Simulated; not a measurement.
# K4O5Cs2Co2, r2SCAN: a self-consistent calculation at fixed positions

Program: an electronic-structure code (development build), plane waves with its own PAW datasets. The cell is a known structure type with other elements put in, at an estimated volume. It was generated, and needn't be a real material.

## Input

Lengths are in Å, energies in eV and positions fractional. Keys for the starting density, mixing and convergence are left out.

```yaml
crystal:
  lattice:
    - [3.549276, 5.712257, 0.0]
    - [3.549276, -5.712257, 0.0]
    - [0.215646, 0.0, -7.017973]
  atoms:
    - { symbol: K, position: [0.7781, 0.2219, 0.0] }
    - { symbol: K, position: [0.2219, 0.7781, 0.0] }
    - { symbol: O, position: [0.5715, 0.8597, 0.7742] }
    - { symbol: O, position: [0.1403, 0.4285, 0.2258] }
    - { symbol: O, position: [0.4285, 0.1403, 0.2258] }
    - { symbol: O, position: [0.8597, 0.5715, 0.7742] }
    - { symbol: Cs, position: [0.3285, 0.3285, 0.8064] }
    - { symbol: Cs, position: [0.6715, 0.6715, 0.1936] }
    - { symbol: Co, position: [0.1931, 0.1931, 0.3183] }
    - { symbol: Co, position: [0.8069, 0.8069, 0.6817] }
    - { symbol: O, position: [0.0, 0.0, 0.5] }
    - { symbol: K, position: [0.2455, 0.7545, 0.5] }
    - { symbol: K, position: [0.7545, 0.2455, 0.5] }
kpoints:
  mp_grid: { grid: [3, 3, 3], shift: [0.0, 0.0, 0.5] }
magnetization:
  spin_polarized: false
scf:
  occupations: { method: fermi_dirac }
  lower_state_search: "off"
hamiltonian:
  pseudopotentials: { kind: paw }
  xc: r2scan
basis:
  ecutwfc: 500
```

## Result

- Free energy: -30648.9844 eV per cell, -2357.6142 eV per atom (its zero depends on the PAW datasets)
- Energy extrapolated to zero smearing: -30648.7598 eV per cell
- Valence electrons: 118
- k-points at the start of the run: 10
- Spin: not polarised

Electrons near each atom are the smooth valence density's integral over a sphere (radii in Å: K 1.40, O 0.95, Cs 1.40, Co 1.39). The spheres may overlap, only waves up to 11 Å⁻¹ are summed, and the values aren't ionic charges.

| Atom | Electrons |
|---|---|
| K 1 | 7.90 |
| K 2 | 7.90 |
| O 3 | 5.58 |
| O 4 | 5.58 |
| O 5 | 5.58 |
| O 6 | 5.58 |
| Cs 7 | 6.70 |
| Cs 8 | 6.70 |
| Co 9 | 17.16 |
| Co 10 | 17.16 |
| O 11 | 5.63 |
| K 12 | 7.86 |
| K 13 | 7.86 |

Long-wave Fourier components of the smooth valence density, as its integral over the cell times exp(-iG·r), in electrons:

| h k l | d, Å | Re | Im |
|---|---|---|---|
| 0 0 1 | 7.018 | -10.5 | 0.00 |
| 0 1 0 | 6.027 | 10.4 | 0.00 |
| 1 0 0 | 6.027 | 10.4 | 0.00 |
| 1 -1 0 | 5.712 | 15.3 | 0.00 |
| 0 1 1 | 4.633 | -39.3 | 0.00 |
| 1 0 1 | 4.633 | -39.3 | 0.00 |
| 0 1 -1 | 4.515 | 19.6 | 0.00 |
| 1 0 -1 | 4.515 | 19.6 | 0.00 |
| 1 -1 1 | 4.430 | -13.9 | 0.00 |
| 1 -1 -1 | 4.430 | -13.9 | 0.00 |
| 1 1 0 | 3.548 | -14.9 | 0.00 |
| 0 0 2 | 3.509 | -14.7 | 0.00 |
| 1 -2 0 | 3.355 | 7.94 | 0.00 |
| 2 -1 0 | 3.355 | 7.94 | 0.00 |

This state isn't known to be the ground state.
